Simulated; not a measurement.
# InHSiGa, r2SCAN: a self-consistent calculation at fixed positions

Program: an electronic-structure code (development build), plane waves with its own PAW datasets. The cell is a known structure type with other elements put in, at an estimated volume. It was generated, and needn't be a real material.

## Input

Lengths are in Å, energies in eV and positions fractional. Keys for the starting density, mixing and convergence are left out.

```yaml
crystal:
  lattice:
    - [4.107997, 0.0, 0.0]
    - [-2.053999, 3.557632, 0.0]
    - [0.0, 0.0, 5.033216]
  atoms:
    - { symbol: In, position: [0.0, 0.0, 0.0] }
    - { symbol: H, position: [0.6667, 0.3333, 0.8759] }
    - { symbol: Si, position: [0.3333, 0.6667, 0.4555] }
    - { symbol: Ga, position: [0.6667, 0.3333, 0.5423] }
kpoints:
  mp_grid: { grid: [5, 5, 4], shift: [0.0, 0.0, 0.5] }
magnetization:
  spin_polarized: false
scf:
  occupations: { method: fermi_dirac }
  lower_state_search: "off"
hamiltonian:
  pseudopotentials: { kind: paw }
  xc: r2scan
basis:
  ecutwfc: 500
```

## Result

- Free energy: -10055.7027 eV per cell, -2513.9257 eV per atom (its zero depends on the PAW datasets)
- Energy extrapolated to zero smearing: -10055.6740 eV per cell
- Valence electrons: 31
- k-points at the start of the run: 30
- Spin: not polarised

Electrons near each atom are the smooth valence density's integral over a sphere (radii in Å: In 1.40, H 0.66, Si 1.40, Ga 1.40). The spheres may overlap, only waves up to 11 Å⁻¹ are summed, and the values aren't ionic charges.

| Atom | Electrons |
|---|---|
| In 1 | 11.26 |
| H 2 | 0.65 |
| Si 3 | 3.27 |
| Ga 4 | 12.30 |

Long-wave Fourier components of the smooth valence density, as its integral over the cell times exp(-iG·r), in electrons:

| h k l | d, Å | Re | Im |
|---|---|---|---|
| 0 0 1 | 5.033 | -2.29 | 2.82 |
| 1 0 0 | 3.558 | 2.43 | 7.84 |
| 0 1 0 | 3.558 | 2.43 | -7.84 |
| 1 -1 0 | 3.558 | 2.43 | -7.84 |
| 1 0 1 | 2.905 | 9.16 | -7.56 |
| 1 0 -1 | 2.905 | 14.5 | -4.96 |
| 0 1 1 | 2.905 | 14.5 | 4.96 |
| 0 1 -1 | 2.905 | 9.16 | 7.56 |
| 1 -1 1 | 2.905 | 14.5 | 4.96 |
| 1 -1 -1 | 2.905 | 9.17 | 7.56 |
| 0 0 2 | 2.517 | 14.0 | -3.29 |
| 1 0 2 | 2.054 | 4.56 | 6.75 |
| 1 0 -2 | 2.054 | -0.82 | 3.66 |
| 0 1 2 | 2.054 | -0.82 | -3.66 |

This state isn't known to be the ground state.
